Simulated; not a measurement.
# Ni5Y, a composed functional +U: a self-consistent calculation at fixed positions

Program: an electronic-structure code (development build), plane waves with its own PAW datasets. The cell is a known structure type with other elements put in, at an estimated volume. It was generated, and needn't be a real material.

## Input

Lengths are in Å, energies in eV and positions fractional. Keys for the starting density, mixing and convergence are left out.

```yaml
crystal:
  lattice:
    - [2.42922, 4.207529, 0.0]
    - [-2.42922, 4.207529, 0.0]
    - [0.0, 0.0, 4.050363]
  atoms:
    - { symbol: Ni, position: [0.5, 0.5, 0.5] }
    - { symbol: Ni, position: [0.5, 0.0, 0.5] }
    - { symbol: Ni, position: [0.0, 0.5, 0.5] }
    - { symbol: "Y", position: [0.0, 0.0, 0.0] }
    - { symbol: Ni, position: [0.3333, 0.3334, 0.0] }
    - { symbol: Ni, position: [0.6666, 0.6667, 0.0] }
kpoints:
  mp_grid: { grid: [4, 4, 5], shift: [0.0, 0.0, 0.5] }
magnetization:
  spin_polarized: false
scf:
  occupations: { method: gaussian, width: 0.049 }
  lower_state_search: "off"
hamiltonian:
  pseudopotentials: { kind: paw }
  xc: { exchange: r2scan, correlation: pbe }
  hubbard: { projectors: atomic, sites: [{ species: Ni, l: d, u_eff: 5.85 }] }
basis:
  ecutwfc: 500
```

## Result

- Free energy: -33072.7470 eV per cell, -5512.1245 eV per atom (its zero depends on the PAW datasets)
- Energy extrapolated to zero smearing: -33072.7460 eV per cell
- Valence electrons: 101
- k-points at the start of the run: 21
- Spin: not polarised

Electrons near each atom are the smooth valence density's integral over a sphere (radii in Å: Ni 1.38, Y 1.40). The spheres may overlap, only waves up to 11 Å⁻¹ are summed, and the values aren't ionic charges.

| Atom | Electrons |
|---|---|
| Ni 1 | 17.94 |
| Ni 2 | 17.94 |
| Ni 3 | 17.94 |
| Y 4 | 8.86 |
| Ni 5 | 17.95 |
| Ni 6 | 17.95 |

Eigenvalues of the Hubbard occupation matrices (for one spin):

- Ni 1 3d: 0.90 0.91 0.92 0.94 0.96
- Ni 2 3d: 0.90 0.91 0.92 0.94 0.96
- Ni 3 3d: 0.90 0.91 0.92 0.94 0.96
- Ni 5 3d: 0.92 0.92 0.92 0.95 0.95
- Ni 6 3d: 0.92 0.92 0.92 0.95 0.95

Long-wave Fourier components of the smooth valence density, as its integral over the cell times exp(-iG·r), in electrons:

| h k l | d, Å | Re | Im |
|---|---|---|---|
| 0 1 0 | 4.207 | -24.0 | 0.00 |
| 1 0 0 | 4.207 | -24.0 | 0.00 |
| 1 1 0 | 4.207 | -24.0 | 0.00 |
| 0 0 1 | 4.050 | -8.38 | 0.00 |
| 0 1 1 | 2.918 | 5.03 | 0.00 |
| 0 1 -1 | 2.918 | 5.03 | 0.00 |
| 1 0 1 | 2.918 | 5.03 | 0.00 |
| 1 0 -1 | 2.918 | 5.03 | 0.00 |
| 1 1 1 | 2.918 | 5.04 | 0.00 |
| 1 1 -1 | 2.918 | 5.04 | 0.00 |
| 1 -1 0 | 2.429 | 16.1 | 0.02 |
| 1 2 0 | 2.429 | 16.1 | -0.01 |
| 2 1 0 | 2.429 | 16.1 | 0.01 |
| 0 2 0 | 2.104 | 25.1 | 0.01 |

A later search on this cell and these settings reached a state 3.9 meV per atom lower, so the state above isn't the ground state.
